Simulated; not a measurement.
# Se2ErRb, a composed functional: a self-consistent calculation at fixed positions

Program: an electronic-structure code (development build), plane waves with its own PAW datasets. The cell is a known structure type with other elements put in, at an estimated volume. It was generated, and needn't be a real material.

## Input

Lengths are in Å, energies in eV and positions fractional. Keys for the starting density, mixing and convergence are left out.

```yaml
crystal:
  lattice:
    - [2.117036, 3.666812, 0.0]
    - [-2.117036, 3.666812, 0.0]
    - [0.0, -2.444541, 7.797929]
  atoms:
    - { symbol: Se, position: [0.2337, 0.2337, 0.7011] }
    - { symbol: Se, position: [0.7663, 0.7663, 0.2989] }
    - { symbol: Er, position: [0.5, 0.5, 0.5] }
    - { symbol: Rb, position: [0.0, 0.0, 0.0] }
kpoints:
  mp_grid: { grid: [5, 5, 3], shift: [0.0, 0.0, 0.0] }
magnetization:
  spin_polarized: false
scf:
  occupations: { method: gaussian, width: 0.0462 }
  lower_state_search: standard
hamiltonian:
  pseudopotentials: { kind: paw }
  xc: { exchange: r2scan, correlation: pbesol }
basis:
  ecutwfc: 500
```

## Result

- Free energy: -26368.2092 eV per cell, -6592.0523 eV per atom (its zero depends on the PAW datasets)
- Energy extrapolated to zero smearing: -26368.2001 eV per cell
- Valence electrons: 63
- k-points at the start of the run: 24
- Spin: not polarised

Electrons near each atom are the smooth valence density's integral over a sphere (radii in Å: Se 1.40, Er 1.40, Rb 1.40). The spheres may overlap, only waves up to 11 Å⁻¹ are summed, and the values aren't ionic charges.

| Atom | Electrons |
|---|---|
| Se 1 | 15.15 |
| Se 2 | 15.15 |
| Er 3 | 19.76 |
| Rb 4 | 7.47 |

Long-wave Fourier components of the smooth valence density, as its integral over the cell times exp(-iG·r), in electrons:

| h k l | d, Å | Re | Im |
|---|---|---|---|
| 0 0 1 | 7.798 | -21.6 | 0.00 |
| 0 0 2 | 3.899 | 1.30 | 0.00 |
| 0 1 0 | 3.623 | -8.37 | 0.00 |
| 1 1 -1 | 3.623 | -8.38 | 0.00 |
| 1 0 0 | 3.623 | -8.37 | 0.00 |
| 1 1 0 | 3.499 | -2.81 | 0.00 |
| 0 1 -1 | 3.499 | -2.79 | 0.00 |
| 1 0 -1 | 3.499 | -2.79 | 0.00 |
| 0 1 1 | 3.107 | 39.7 | 0.00 |
| 1 0 1 | 3.107 | 39.7 | 0.00 |
| 1 1 -2 | 3.107 | 39.8 | 0.00 |
| 0 1 -2 | 2.886 | 0.31 | 0.00 |
| 1 1 1 | 2.886 | 0.31 | 0.00 |
| 1 0 -2 | 2.886 | 0.31 | 0.00 |

This state isn't known to be the ground state.
